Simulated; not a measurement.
# Sc2Ge2Au2, r2SCAN: a self-consistent calculation at fixed positions

Program: an electronic-structure code (development build), plane waves with its own PAW datasets. The cell is disordered. It was generated, and needn't be a real material.

## Input

Lengths are in Å, energies in eV and positions fractional. Keys for the starting density, mixing and convergence are left out.

```yaml
crystal:
  lattice:
    - [5.041053, -0.137719, -0.240494]
    - [-0.409439, 4.778591, -0.092744]
    - [0.09071, 0.761231, 4.785484]
  atoms:
    - { symbol: Sc, position: [0.112759, 0.805067, 0.849469] }
    - { symbol: Sc, position: [0.775189, 0.644064, 0.380362] }
    - { symbol: Ge, position: [0.447517, 0.169161, 0.226376] }
    - { symbol: Ge, position: [0.58431, 0.611956, 0.883691] }
    - { symbol: Au, position: [0.97265, 0.250509, 0.090493] }
    - { symbol: Au, position: [0.593224, 0.140078, 0.729236] }
kpoints:
  mp_grid: { grid: [4, 4, 4], shift: [0.5, 0.5, 0.0] }
magnetization:
  spin_polarized: false
scf:
  occupations: { method: fermi_dirac }
  lower_state_search: "off"
hamiltonian:
  pseudopotentials: { kind: paw }
  xc: r2scan
basis:
  ecutwfc: 500
```

## Result

- Free energy: -39213.9283 eV per cell, -6535.6547 eV per atom (its zero depends on the PAW datasets)
- Energy extrapolated to zero smearing: -39213.8595 eV per cell
- Valence electrons: 88
- k-points at the start of the run: 32
- Spin: not polarised

Electrons near each atom are the smooth valence density's integral over a sphere (radii in Å: Sc 1.40, Ge 1.40, Au 1.40). The spheres may overlap, only waves up to 11 Å⁻¹ are summed, and the values aren't ionic charges.

| Atom | Electrons |
|---|---|
| Sc 1 | 9.65 |
| Sc 2 | 9.68 |
| Ge 3 | 13.17 |
| Ge 4 | 13.45 |
| Au 5 | 18.14 |
| Au 6 | 18.25 |

Long-wave Fourier components of the smooth valence density, as the integral over the cell of the density times exp(-iG·r), in electrons:

| h k l | d, Å | Re | Im |
|---|---|---|---|
| 1 0 0 | 5.016 | -11.4 | 16.5 |
| 0 0 1 | 4.801 | 20.5 | 4.31 |
| 0 1 0 | 4.725 | 4.09 | -15.4 |
| 1 -1 0 | 3.642 | -4.16 | -11.4 |
| 0 1 1 | 3.617 | -14.2 | -3.20 |
| 1 0 -1 | 3.500 | 11.1 | 7.18 |
| 1 0 1 | 3.438 | 2.08 | -13.8 |
| 1 1 0 | 3.268 | -3.47 | -2.82 |
| 0 1 -1 | 3.164 | 9.91 | -7.98 |
| 1 -1 -1 | 3.077 | 1.43 | 16.9 |
| 1 1 1 | 2.808 | 0.68 | 2.04 |
| 1 -1 1 | 2.752 | 2.47 | 3.16 |
| 1 1 -1 | 2.606 | 17.1 | -25.2 |
| 2 0 0 | 2.508 | 19.6 | -11.3 |

This state isn't known to be the ground state.
